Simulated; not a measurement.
# C2Rb2Cl, r2SCAN: a self-consistent calculation at fixed positions

Program: an electronic-structure code (development build), plane waves with its own PAW datasets. The cell is a known structure type with other elements put in, at an estimated volume. It was generated, and needn't be a real material.

## Input

Lengths are in Å, energies in eV and positions fractional. Keys for the starting density, mixing and convergence are left out.

```yaml
crystal:
  lattice:
    - [2.743732, 4.752283, 0.0]
    - [-2.743732, 4.752283, 0.0]
    - [0.0, 0.0, 5.416492]
  atoms:
    - { symbol: C, position: [0.0, 0.0, 0.3809] }
    - { symbol: C, position: [0.0, 0.0, 0.6191] }
    - { symbol: Rb, position: [0.3333, 0.3334, 0.2775] }
    - { symbol: Rb, position: [0.6667, 0.6666, 0.7225] }
    - { symbol: Cl, position: [0.0, 0.0, 0.0] }
kpoints:
  mp_grid: { grid: [4, 4, 4], shift: [0.0, 0.0, 0.5] }
magnetization:
  spin_polarized: false
scf:
  occupations: { method: fermi_dirac, width: 0.0328 }
  lower_state_search: "off"
hamiltonian:
  pseudopotentials: { kind: paw }
  xc: r2scan
basis:
  ecutwfc: 500
```

## Result

- Free energy: -8140.3275 eV per cell, -1628.0655 eV per atom (its zero depends on the PAW datasets)
- Energy extrapolated to zero smearing: -8140.3184 eV per cell
- Valence electrons: 33
- k-points at the start of the run: 20
- Spin: not polarised

Electrons near each atom are the smooth valence density's integral over a sphere (radii in Å: C 1.06, Rb 1.40, Cl 1.28). The spheres may overlap, only waves up to 11 Å⁻¹ are summed, and the values aren't ionic charges.

| Atom | Electrons |
|---|---|
| C 1 | 4.09 |
| C 2 | 4.09 |
| Rb 3 | 7.46 |
| Rb 4 | 7.46 |
| Cl 5 | 6.24 |

Long-wave Fourier components of the smooth valence density, as its integral over the cell times exp(-iG·r), in electrons:

| h k l | d, Å | Re | Im |
|---|---|---|---|
| 0 0 1 | 5.417 | -1.77 | 0.00 |
| 0 1 0 | 4.752 | 5.58 | 0.00 |
| 1 0 0 | 4.752 | 5.59 | 0.00 |
| 1 1 0 | 4.752 | 5.59 | 0.00 |
| 0 1 1 | 3.572 | -7.54 | 0.00 |
| 0 1 -1 | 3.572 | 9.64 | 0.00 |
| 1 0 1 | 3.572 | -7.55 | 0.00 |
| 1 0 -1 | 3.572 | 9.64 | 0.00 |
| 1 1 1 | 3.572 | 9.64 | 0.00 |
| 1 1 -1 | 3.572 | -7.55 | 0.00 |
| 1 2 0 | 2.744 | 14.4 | 0.00 |
| 1 -1 0 | 2.744 | 14.4 | 0.00 |
| 2 1 0 | 2.744 | 14.4 | 0.00 |
| 0 0 2 | 2.708 | -3.27 | 0.00 |

This state isn't known to be the ground state.
